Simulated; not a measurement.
# Pd2Si2La, PBEsol: a self-consistent calculation at fixed positions

Program: an electronic-structure code (development build), plane waves with its own PAW datasets. The cell is a known structure type with other elements put in, at an estimated volume. It was generated, and needn't be a real material.

## Input

Lengths are in Å, energies in eV and positions fractional. Keys for the starting density, mixing and convergence are left out.

```yaml
crystal:
  lattice:
    - [0.0, 4.291208, 0.0]
    - [4.291208, 0.0, 0.0]
    - [2.145604, 2.145604, -5.169049]
  atoms:
    - { symbol: Pd, position: [0.75, 0.25, 0.5] }
    - { symbol: Pd, position: [0.25, 0.75, 0.5] }
    - { symbol: Si, position: [0.3887, 0.3887, 0.2226] }
    - { symbol: Si, position: [0.6113, 0.6113, 0.7774] }
    - { symbol: La, position: [0.0, 0.0, 0.0] }
kpoints:
  mp_grid: { grid: [5, 5, 4], shift: [0.5, 0.5, 0.5] }
magnetization:
  spin_polarized: false
scf:
  occupations: { method: gaussian, width: 0.0554 }
  lower_state_search: "off"
hamiltonian:
  pseudopotentials: { kind: paw }
  xc: pbesol
basis:
  ecutwfc: 420
```

## Result

- Free energy: -21222.1403 eV per cell, -4244.4281 eV per atom (its zero depends on the PAW datasets)
- Energy extrapolated to zero smearing: -21222.1367 eV per cell
- Valence electrons: 55
- k-points at the start of the run: 30
- Spin: not polarised

Electrons near each atom are the smooth valence density's integral over a sphere (radii in Å: Pd 1.40, Si 1.40, La 1.40). The spheres may overlap, only waves up to 11 Å⁻¹ are summed, and the values aren't ionic charges.

| Atom | Electrons |
|---|---|
| Pd 1 | 17.34 |
| Pd 2 | 17.34 |
| Si 3 | 3.48 |
| Si 4 | 3.48 |
| La 5 | 8.19 |

Long-wave Fourier components of the smooth valence density, as its integral over the cell times exp(-iG·r), in electrons:

| h k l | d, Å | Re | Im |
|---|---|---|---|
| 0 0 1 | 5.169 | -22.4 | 0.00 |
| 0 1 0 | 3.963 | 2.92 | 0.00 |
| 0 1 1 | 3.963 | 2.92 | 0.00 |
| 1 0 0 | 3.963 | 2.92 | 0.00 |
| 1 0 1 | 3.963 | 2.92 | 0.00 |
| 1 1 1 | 3.034 | -17.3 | 0.00 |
| 1 -1 0 | 3.034 | -17.3 | 0.00 |
| 0 1 2 | 2.687 | 3.87 | 0.00 |
| 0 1 -1 | 2.687 | 3.87 | 0.00 |
| 1 0 2 | 2.687 | 3.87 | 0.00 |
| 1 0 -1 | 2.687 | 3.87 | 0.00 |
| 1 1 0 | 2.617 | 23.8 | 0.00 |
| 1 1 2 | 2.617 | 23.8 | 0.00 |
| 1 -1 1 | 2.617 | 23.8 | 0.00 |

This state isn't known to be the ground state.
